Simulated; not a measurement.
# Br4N4Hf4, a composed functional: a self-consistent calculation at fixed positions

Program: an electronic-structure code (development build), plane waves with its own PAW datasets. The cell is a slab in vacuum. It was generated, and needn't be a real material.

## Input

Lengths are in Å, energies in eV and positions fractional. Keys for the starting density, mixing and convergence are left out.

```yaml
crystal:
  lattice:
    - [4.15969, 0.0, 0.0]
    - [0.00056, 3.600933, 0.0]
    - [0.0, 0.0, 31.61829232]
  atoms:
    - { symbol: Br, position: [0.262453, 0.239687, 0.45529163] }
    - { symbol: Br, position: [0.247121, 0.232548, 0.73116828] }
    - { symbol: Br, position: [0.752168, 0.758979, 0.26883172] }
    - { symbol: Br, position: [0.740814, 0.752737, 0.54644739] }
    - { symbol: "N", position: [0.245395, 0.263614, 0.35045567] }
    - { symbol: "N", position: [0.243357, 0.250801, 0.62641427] }
    - { symbol: "N", position: [0.744968, 0.741749, 0.37288587] }
    - { symbol: "N", position: [0.748812, 0.747009, 0.64950418] }
    - { symbol: Hf, position: [0.249341, 0.766261, 0.38711597] }
    - { symbol: Hf, position: [0.248988, 0.755799, 0.66791955] }
    - { symbol: Hf, position: [0.742377, 0.253917, 0.33356623] }
    - { symbol: Hf, position: [0.729559, 0.256847, 0.61089916] }
kpoints:
  mp_grid: { grid: [4, 5, 1], shift: [0.5, 0.5, 0.0] }
magnetization:
  spin_polarized: false
scf:
  occupations: { method: gaussian, width: 0.0686 }
  lower_state_search: "off"
hamiltonian:
  pseudopotentials: { kind: paw }
  xc:
    exchange: { pbe: { weight: 1.0, kappa: 0.94, mu: 0.2546 } }
    correlation: lyp
efield:
  axis: 3
  dipole_correction: true
basis:
  ecutwfc: 420
```

## Result

- Free energy: -75833.5121 eV per cell, -6319.4593 eV per atom (its zero depends on the PAW datasets)
- Energy extrapolated to zero smearing: -75833.5121 eV per cell
- Valence electrons: 152
- k-points at the start of the run: 10
- Spin: not polarised

Electrons near each atom are the smooth valence density's integral over a sphere (radii in Å: Br 1.40, N 1.02, Hf 1.40). The spheres may overlap, only waves up to 11 Å⁻¹ are summed, and the values aren't ionic charges.

| Atom | Electrons |
|---|---|
| Br 1 | 6.10 |
| Br 2 | 6.16 |
| Br 3 | 6.14 |
| Br 4 | 6.15 |
| N 5 | 5.10 |
| N 6 | 5.04 |
| N 7 | 5.07 |
| N 8 | 5.06 |
| Hf 9 | 24.21 |
| Hf 10 | 24.11 |
| Hf 11 | 24.16 |
| Hf 12 | 24.19 |

Long-wave Fourier components of the smooth valence density, as the integral over the cell of the density times exp(-iG·r), in electrons:

| h k l | d, Å | Re | Im |
|---|---|---|---|
| 0 0 1 | 31.618 | -93.0 | -0.06 |
| 0 0 2 | 15.809 | -22.4 | 0.20 |
| 0 0 3 | 10.539 | 87.6 | -0.02 |
| 0 0 4 | 7.905 | -70.5 | -0.88 |
| 0 0 5 | 6.324 | 17.8 | 1.97 |
| 0 0 6 | 5.270 | 21.7 | -1.91 |
| 0 0 7 | 4.517 | -33.2 | -0.01 |
| 1 0 0 | 4.160 | -3.73 | -0.17 |
| 1 0 1 | 4.124 | 17.3 | -0.82 |
| 1 0 -1 | 4.124 | -11.6 | 0.46 |
| 1 0 2 | 4.023 | 6.40 | 2.19 |
| 1 0 -2 | 4.023 | -7.74 | -0.75 |
| 0 0 8 | 3.952 | 21.2 | 2.76 |
| 1 0 3 | 3.869 | -46.7 | -2.66 |

This state isn't known to be the ground state.
